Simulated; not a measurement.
# Ge2CaHg2, a composed functional: a self-consistent calculation at fixed positions

Program: an electronic-structure code (development build), plane waves with its own PAW datasets. The cell is a known structure type with other elements put in, at an estimated volume. It was generated, and needn't be a real material.

## Input

Lengths are in Å, energies in eV and positions fractional. Keys for the starting density, mixing and convergence are left out.

```yaml
crystal:
  lattice:
    - [0.0, 4.517947, 0.0]
    - [4.517947, 0.0, 0.0]
    - [2.258974, 2.258974, -5.821821]
  atoms:
    - { symbol: Ge, position: [0.386, 0.386, 0.228] }
    - { symbol: Ge, position: [0.614, 0.614, 0.772] }
    - { symbol: Ca, position: [0.0, 0.0, 0.0] }
    - { symbol: Hg, position: [0.75, 0.25, 0.5] }
    - { symbol: Hg, position: [0.25, 0.75, 0.5] }
kpoints:
  mp_grid: { grid: [3, 3, 2], shift: [0, 0, 0] }
magnetization:
  spin_polarized: false
scf:
  occupations: { method: fermi_dirac }
hamiltonian:
  pseudopotentials: { kind: paw }
  xc:
    exchange: pbe
    correlation: pbe
    exx: { coeff: 0.377, omega: 0.184 }
basis:
  ecutwfc: 420
```

## Result

The hybrid ran on the mesh above. Its free energy and density were then corrected to a 4×4×3 mesh, by adding the change that a PBE run showed between the two meshes.

- Free energy: -38048.1384 eV per cell, -7609.6277 eV per atom (its zero depends on the PAW datasets)
- Valence electrons: 78
- k-points at the start of the run: 8
- Spin: not polarised

Electrons near each atom are the smooth valence density's integral over a sphere (radii in Å: Ge 1.40, Ca 1.40, Hg 1.40). The spheres may overlap, only waves up to 11 Å⁻¹ are summed, and the values aren't ionic charges.

| Atom | Electrons |
|---|---|
| Ge 1 | 12.89 |
| Ge 2 | 12.89 |
| Ca 3 | 8.20 |
| Hg 4 | 18.69 |
| Hg 5 | 18.69 |

Long-wave Fourier components of the smooth valence density, as its integral over the cell times exp(-iG·r), in electrons:

| h k l | d, Å | Re | Im |
|---|---|---|---|
| 0 0 1 | 5.822 | -23.3 | 0.00 |
| 0 1 0 | 4.212 | -10.2 | 0.00 |
| 0 1 1 | 4.212 | -10.2 | 0.00 |
| 1 0 0 | 4.212 | -10.2 | 0.00 |
| 1 0 1 | 4.212 | -10.2 | 0.00 |
| 1 -1 0 | 3.195 | -0.66 | 0.00 |
| 1 1 1 | 3.195 | -0.64 | 0.00 |
| 0 1 -1 | 2.944 | 15.9 | 0.00 |
| 1 0 2 | 2.944 | 15.9 | 0.00 |
| 0 1 2 | 2.944 | 15.9 | 0.00 |
| 1 0 -1 | 2.944 | 15.9 | 0.00 |
| 0 0 2 | 2.911 | 11.4 | 0.00 |
| 1 -1 1 | 2.801 | 31.3 | 0.00 |
| 1 -1 -1 | 2.801 | 31.3 | 0.00 |

This state isn't known to be the ground state.
